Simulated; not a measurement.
# Cs4Si2Pd4, a composed functional: a self-consistent calculation at fixed positions

Program: an electronic-structure code (development build), plane waves with its own PAW datasets. The cell is a known structure type with other elements put in, at an estimated volume. It was generated, and needn't be a real material.

## Input

Lengths are in Å, energies in eV and positions fractional. Keys for the starting density, mixing and convergence are left out.

```yaml
crystal:
  lattice:
    - [0.0, 0.0, 6.15120932]
    - [6.91052837, -3.62700913, 3.07560417]
    - [6.91052837, 3.62700913, -3.07560417]
  atoms:
    - { symbol: Cs, position: [0.3356, 0.0173, 0.6885] }
    - { symbol: Cs, position: [0.6644, 0.9827, 0.3115] }
    - { symbol: Cs, position: [0.1644, 0.6885, 0.0173] }
    - { symbol: Cs, position: [0.8356, 0.3115, 0.9827] }
    - { symbol: Si, position: [0.25, 0.5, 0.5] }
    - { symbol: Si, position: [0.75, 0.5, 0.5] }
    - { symbol: Pd, position: [0.3458, 0.7452, 0.4368] }
    - { symbol: Pd, position: [0.6542, 0.2548, 0.5632] }
    - { symbol: Pd, position: [0.1542, 0.4368, 0.7452] }
    - { symbol: Pd, position: [0.8458, 0.5632, 0.2548] }
kpoints:
  mp_grid: { grid: [4, 3, 3], shift: [0.5, 0.5, 0.5] }
magnetization:
  spin_polarized: false
scf:
  occupations: { method: fermi_dirac, width: 0.0166 }
  lower_state_search: "off"
hamiltonian:
  pseudopotentials: { kind: paw }
  xc: { exchange: r2scan, correlation: pbesol }
basis:
  ecutwfc: 500
```

## Result

- Free energy: -52042.1287 eV per cell, -5204.2129 eV per atom (its zero depends on the PAW datasets)
- Energy extrapolated to zero smearing: -52042.1256 eV per cell
- Valence electrons: 116
- k-points at the start of the run: 12
- Spin: not polarised

Electrons near each atom are the smooth valence density's integral over a sphere (radii in Å: Cs 1.40, Si 1.40, Pd 1.40). The spheres may overlap, only waves up to 11 Å⁻¹ are summed, and the values aren't ionic charges.

| Atom | Electrons |
|---|---|
| Cs 1 | 6.71 |
| Cs 2 | 6.71 |
| Cs 3 | 6.71 |
| Cs 4 | 6.71 |
| Si 5 | 3.95 |
| Si 6 | 3.95 |
| Pd 7 | 17.49 |
| Pd 8 | 17.49 |
| Pd 9 | 17.49 |
| Pd 10 | 17.49 |

Long-wave Fourier components of the smooth valence density, as its integral over the cell times exp(-iG·r), in electrons:

| h k l | d, Å | Re | Im |
|---|---|---|---|
| 0 1 1 | 6.910 | 26.2 | 0.00 |
| 0 0 1 | 6.423 | -28.9 | 0.00 |
| 0 1 0 | 6.423 | -28.9 | 0.00 |
| 0 1 2 | 3.889 | -7.65 | 0.00 |
| 0 2 1 | 3.889 | -7.65 | 0.00 |
| 1 1 1 | 3.881 | -26.6 | 0.00 |
| 1 -1 -1 | 3.881 | 26.6 | 0.00 |
| 1 0 -2 | 3.881 | -26.6 | 0.00 |
| 1 2 0 | 3.881 | 26.6 | 0.00 |
| 0 1 -1 | 3.627 | -23.5 | 0.00 |
| 0 2 2 | 3.455 | -43.8 | 0.00 |
| 0 0 2 | 3.212 | -3.39 | 0.00 |
| 0 2 0 | 3.212 | -3.39 | 0.00 |
| 2 1 -1 | 3.076 | 57.9 | 0.00 |

This state isn't known to be the ground state.
